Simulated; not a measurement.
# S7SeLu4Cu4, r2SCAN: a self-consistent calculation at fixed positions

Program: an electronic-structure code (development build), plane waves with its own PAW datasets. The cell is a crystal's, with a point defect. It was generated, and needn't be a real material.

## Input

Lengths are in Å, energies in eV and positions fractional. Keys for the starting density, mixing and convergence are left out.

```yaml
crystal:
  lattice:
    - [12.856416, 0.030868, 0.015327]
    - [0.009179, 3.940116, -0.012562]
    - [0.007275, -0.020051, 6.121717]
  atoms:
    - { symbol: S, position: [0.463501, 0.248115, 0.77079] }
    - { symbol: S, position: [0.04357, 0.748861, 0.259802] }
    - { symbol: S, position: [0.960138, 0.244448, 0.735099] }
    - { symbol: S, position: [0.539644, 0.748951, 0.234334] }
    - { symbol: S, position: [0.289665, 0.250317, 0.228508] }
    - { symbol: S, position: [0.208146, 0.757701, 0.730428] }
    - { symbol: S, position: [0.793855, 0.254508, 0.271003] }
    - { symbol: Se, position: [0.709415, 0.741604, 0.771818] }
    - { symbol: Lu, position: [0.135016, 0.264004, 0.493695] }
    - { symbol: Lu, position: [0.368225, 0.758008, 0.000285] }
    - { symbol: Lu, position: [0.636383, 0.240213, 0.007258] }
    - { symbol: Lu, position: [0.862582, 0.748226, 0.50641] }
    - { symbol: Cu, position: [0.44458, 0.243421, 0.393835] }
    - { symbol: Cu, position: [0.056387, 0.756657, 0.890751] }
    - { symbol: Cu, position: [0.945451, 0.253833, 0.105674] }
    - { symbol: Cu, position: [0.557532, 0.75624, 0.599894] }
kpoints:
  mp_grid: { grid: [2, 5, 3], shift: [0.5, 0.0, 0.0] }
magnetization:
  spin_polarized: false
scf:
  occupations: { method: fermi_dirac }
  lower_state_search: "off"
hamiltonian:
  pseudopotentials: { kind: paw }
  xc: r2scan
basis:
  ecutwfc: 500
```

## Result

- Free energy: -97342.3946 eV per cell, -6083.8997 eV per atom (its zero depends on the PAW datasets)
- Energy extrapolated to zero smearing: -97342.3945 eV per cell
- Valence electrons: 234
- k-points at the start of the run: 15
- Spin: not polarised

Electrons near each atom are the smooth valence density's integral over a sphere (radii in Å: S 1.32, Se 1.40, Lu 1.40, Cu 1.40). The spheres may overlap, only waves up to 11 Å⁻¹ are summed, and the values aren't ionic charges.

| Atom | Electrons |
|---|---|
| S 1 | 5.55 |
| S 2 | 5.54 |
| S 3 | 5.55 |
| S 4 | 5.58 |
| S 5 | 5.57 |
| S 6 | 5.58 |
| S 7 | 5.61 |
| Se 8 | 15.51 |
| Lu 9 | 22.92 |
| Lu 10 | 22.90 |
| Lu 11 | 22.98 |
| Lu 12 | 22.95 |
| Cu 13 | 18.66 |
| Cu 14 | 18.76 |
| Cu 15 | 18.73 |
| Cu 16 | 18.77 |

Long-wave Fourier components of the smooth valence density, as its integral over the cell times exp(-iG·r), in electrons:

| h k l | d, Å | Re | Im |
|---|---|---|---|
| 1 0 0 | 12.856 | -2.75 | 10.2 |
| 2 0 0 | 6.428 | 34.4 | -5.60 |
| 0 0 1 | 6.122 | 1.16 | 8.08 |
| 1 0 1 | 5.532 | -18.5 | 0.03 |
| 1 0 -1 | 5.522 | 0.89 | 1.90 |
| 2 0 1 | 4.438 | 28.7 | -8.11 |
| 2 0 -1 | 4.428 | -28.6 | 8.14 |
| 3 0 0 | 4.285 | 5.17 | -8.51 |
| 0 1 0 | 3.940 | 1.36 | 8.92 |
| 1 1 0 | 3.772 | -12.2 | -2.81 |
| 1 -1 0 | 3.762 | 5.50 | 2.90 |
| 3 0 1 | 3.515 | 92.8 | 3.57 |
| 3 0 -1 | 3.507 | 80.6 | -7.89 |
| 2 1 0 | 3.366 | -14.3 | -6.78 |

This state isn't known to be the ground state.
